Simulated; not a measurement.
# O6Ge2Pt2, a composed functional: a self-consistent calculation at fixed positions

Program: an electronic-structure code (development build), plane waves with its own PAW datasets. The cell is a known structure type with other elements put in, at an estimated volume, with no exact symmetry. It was generated, and needn't be a real material.

## Input

Lengths are in Å, energies in eV and positions fractional. Keys for the starting density, mixing and convergence are left out.

```yaml
crystal:
  lattice:
    - [4.78728632, 0.00365792, 0.00086609]
    - [0.00644086, 8.40093724, 0.01370634]
    - [0.00052933, 0.00475905, 2.91251727]
  atoms:
    - { symbol: O, position: [0.848304, 0.256125, 0.972668] }
    - { symbol: O, position: [0.119739, 0.756965, 0.993454] }
    - { symbol: O, position: [0.274356, 0.09267, 0.474629] }
    - { symbol: O, position: [0.709376, 0.912659, 0.493851] }
    - { symbol: O, position: [0.292946, 0.413481, 0.533091] }
    - { symbol: O, position: [0.71967, 0.590989, 0.5215] }
    - { symbol: Ge, position: [0.070252, 0.254178, 0.520949] }
    - { symbol: Ge, position: [0.916621, 0.746734, 0.484032] }
    - { symbol: Pt, position: [0.498092, 0.994786, 0.969736] }
    - { symbol: Pt, position: [0.520921, 0.499808, 0.98641] }
kpoints:
  mp_grid: { grid: [4, 2, 6], shift: [0.5, 0.5, 0.5] }
magnetization:
  spin_polarized: false
scf:
  occupations: { method: cold, width: 0.2583 }
  lower_state_search: "off"
hamiltonian:
  pseudopotentials: { kind: paw }
  xc: { exchange: r2scan, correlation: pbesol }
basis:
  ecutwfc: 500
```

## Result

- Free energy: -37129.5972 eV per cell, -3712.9597 eV per atom (its zero depends on the PAW datasets)
- Energy extrapolated to zero smearing: -37129.5972 eV per cell
- Valence electrons: 100
- k-points at the start of the run: 24
- Spin: not polarised

Electrons near each atom are the smooth valence density's integral over a sphere (radii in Å: O 0.95, Ge 1.40, Pt 1.40). The spheres may overlap, only waves up to 11 Å⁻¹ are summed, and the values aren't ionic charges.

| Atom | Electrons |
|---|---|
| O 1 | 5.82 |
| O 2 | 5.86 |
| O 3 | 5.98 |
| O 4 | 6.04 |
| O 5 | 5.99 |
| O 6 | 6.14 |
| Ge 7 | 15.22 |
| Ge 8 | 15.66 |
| Pt 9 | 17.71 |
| Pt 10 | 17.86 |

Long-wave Fourier components of the smooth valence density, as its integral over the cell times exp(-iG·r), in electrons:

| h k l | d, Å | Re | Im |
|---|---|---|---|
| 0 1 0 | 8.401 | -0.61 | 0.50 |
| 1 0 0 | 4.787 | -6.03 | 3.23 |
| 0 2 0 | 4.200 | 3.83 | 1.60 |
| 1 1 0 | 4.162 | -13.2 | -2.37 |
| 1 -1 0 | 4.157 | 12.7 | -2.09 |
| 1 2 0 | 3.160 | -46.9 | -0.73 |
| 1 -2 0 | 3.155 | -47.5 | 0.87 |
| 0 0 1 | 2.913 | -5.96 | 4.81 |
| 0 3 0 | 2.800 | 0.96 | 0.98 |
| 0 1 1 | 2.755 | 2.73 | -0.58 |
| 0 1 -1 | 2.749 | -2.19 | 1.26 |
| 1 0 1 | 2.489 | -24.2 | -1.03 |
| 1 0 -1 | 2.488 | -24.6 | 2.65 |
| 1 3 0 | 2.419 | -11.2 | -1.02 |

This state isn't known to be the ground state.
